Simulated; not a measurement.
# F2O2KTl, PBEsol: a self-consistent calculation at fixed positions

Program: an electronic-structure code (development build), plane waves with its own PAW datasets. The cell is a known structure type with other elements put in, at an estimated volume. It was generated, and needn't be a real material.

## Input

Lengths are in Å, energies in eV and positions fractional. Keys for the starting density, mixing and convergence are left out.

```yaml
crystal:
  lattice:
    - [1.322718, -4.040875, 0.0]
    - [0.0, 2.236921, -3.615861]
    - [5.511054, 4.040875, 0.0]
  atoms:
    - { symbol: F, position: [0.356, 0.644, 0.068] }
    - { symbol: F, position: [0.644, 0.356, 0.932] }
    - { symbol: O, position: [0.102, 0.898, 0.306] }
    - { symbol: O, position: [0.898, 0.102, 0.694] }
    - { symbol: K, position: [0.5, 0.5, 0.5] }
    - { symbol: Tl, position: [0.0, 0.0, 0.0] }
kpoints:
  mp_grid: { grid: [5, 5, 3], shift: [0.0, 0.0, 0.5] }
magnetization:
  spin_polarized: false
scf:
  occupations: { method: cold, width: 0.2327 }
  lower_state_search: "off"
hamiltonian:
  pseudopotentials: { kind: paw }
  xc: pbesol
basis:
  ecutwfc: 420
```

## Result

- Free energy: -15528.6940 eV per cell, -2588.1157 eV per atom (its zero depends on the PAW datasets)
- Energy extrapolated to zero smearing: -15528.6923 eV per cell
- Valence electrons: 48
- k-points at the start of the run: 24
- Spin: not polarised

Electrons near each atom are the smooth valence density's integral over a sphere (radii in Å: F 0.96, O 0.95, K 1.40, Tl 1.40). The spheres may overlap, only waves up to 11 Å⁻¹ are summed, and the values aren't ionic charges.

| Atom | Electrons |
|---|---|
| F 1 | 6.60 |
| F 2 | 6.60 |
| O 3 | 5.43 |
| O 4 | 5.43 |
| K 5 | 7.86 |
| Tl 6 | 11.49 |

Long-wave Fourier components of the smooth valence density, as its integral over the cell times exp(-iG·r), in electrons:

| h k l | d, Å | Re | Im |
|---|---|---|---|
| 0 0 1 | 6.378 | 11.5 | 0.00 |
| 1 0 0 | 3.616 | 2.62 | 0.00 |
| 1 -1 -1 | 3.616 | 2.62 | 0.00 |
| 0 1 0 | 3.616 | 2.62 | 0.00 |
| 1 0 -1 | 3.436 | 13.4 | 0.00 |
| 1 -1 0 | 3.436 | 13.4 | 0.00 |
| 0 1 1 | 3.436 | 13.4 | 0.00 |
| 0 0 2 | 3.189 | 13.0 | 0.00 |
| 0 1 -1 | 2.918 | -5.23 | 0.00 |
| 1 0 1 | 2.918 | -5.23 | 0.00 |
| 1 -1 -2 | 2.918 | -5.23 | 0.00 |
| 1 -1 1 | 2.653 | -4.59 | 0.00 |
| 1 0 -2 | 2.653 | -4.59 | 0.00 |
| 0 1 2 | 2.653 | -4.59 | 0.00 |

This state isn't known to be the ground state.
